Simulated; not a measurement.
# TeClSn, r2SCAN: a self-consistent calculation at fixed positions

Program: an electronic-structure code (development build), plane waves with its own PAW datasets. The cell is a known structure type with other elements put in, then strained and with its atoms displaced. It was generated, and needn't be a real material.

## Input

Lengths are in Å, energies in eV and positions fractional. Keys for the starting density, mixing and convergence are left out.

```yaml
crystal:
  lattice:
    - [3.922442, -0.120541, -0.053054]
    - [-2.065613, 3.465191, 0.08627]
    - [-0.083438, 0.108494, 6.25973]
  atoms:
    - { symbol: Te, position: [0.604373, 0.267619, 0.429604] }
    - { symbol: Cl, position: [0.401124, 0.735975, 0.679069] }
    - { symbol: Sn, position: [0.909439, 0.894302, 0.995268] }
kpoints:
  mp_grid: { grid: [5, 5, 3], shift: [0.0, 0.0, 0.5] }
magnetization:
  spin_polarized: false
scf:
  occupations: { method: fermi_dirac }
  lower_state_search: "off"
hamiltonian:
  pseudopotentials: { kind: paw }
  xc: r2scan
basis:
  ecutwfc: 500
```

## Result

- Free energy: -14115.7364 eV per cell, -4705.2455 eV per atom (its zero depends on the PAW datasets)
- Energy extrapolated to zero smearing: -14115.7092 eV per cell
- Valence electrons: 37
- k-points at the start of the run: 38
- Spin: not polarised

Electrons near each atom are the smooth valence density's integral over a sphere (radii in Å: Te 1.40, Cl 1.28, Sn 1.40). The spheres may overlap, only waves up to 11 Å⁻¹ are summed, and the values aren't ionic charges.

| Atom | Electrons |
|---|---|
| Te 1 | 14.05 |
| Cl 2 | 6.33 |
| Sn 3 | 11.99 |

Long-wave Fourier components of the smooth valence density, as its integral over the cell times exp(-iG·r), in electrons:

| h k l | d, Å | Re | Im |
|---|---|---|---|
| 0 0 1 | 6.255 | -3.11 | -0.32 |
| 1 -1 0 | 3.486 | 1.49 | -6.30 |
| 0 1 0 | 3.399 | 5.50 | -0.87 |
| 1 0 0 | 3.308 | -3.77 | 8.54 |
| 0 0 2 | 3.128 | 12.2 | 5.16 |
| 1 -1 -1 | 3.098 | 19.8 | 4.53 |
| 0 1 1 | 3.029 | 0.14 | 12.3 |
| 1 -1 1 | 2.995 | 7.07 | 5.90 |
| 0 1 -1 | 2.945 | 14.5 | 11.4 |
| 1 0 -1 | 2.930 | 10.3 | -0.77 |
| 1 0 1 | 2.918 | 18.2 | 0.89 |
| 1 -1 -2 | 2.375 | -1.54 | -4.28 |
| 0 1 2 | 2.341 | 11.6 | -2.18 |
| 1 -1 2 | 2.283 | 10.7 | -7.28 |

This state isn't known to be the ground state.
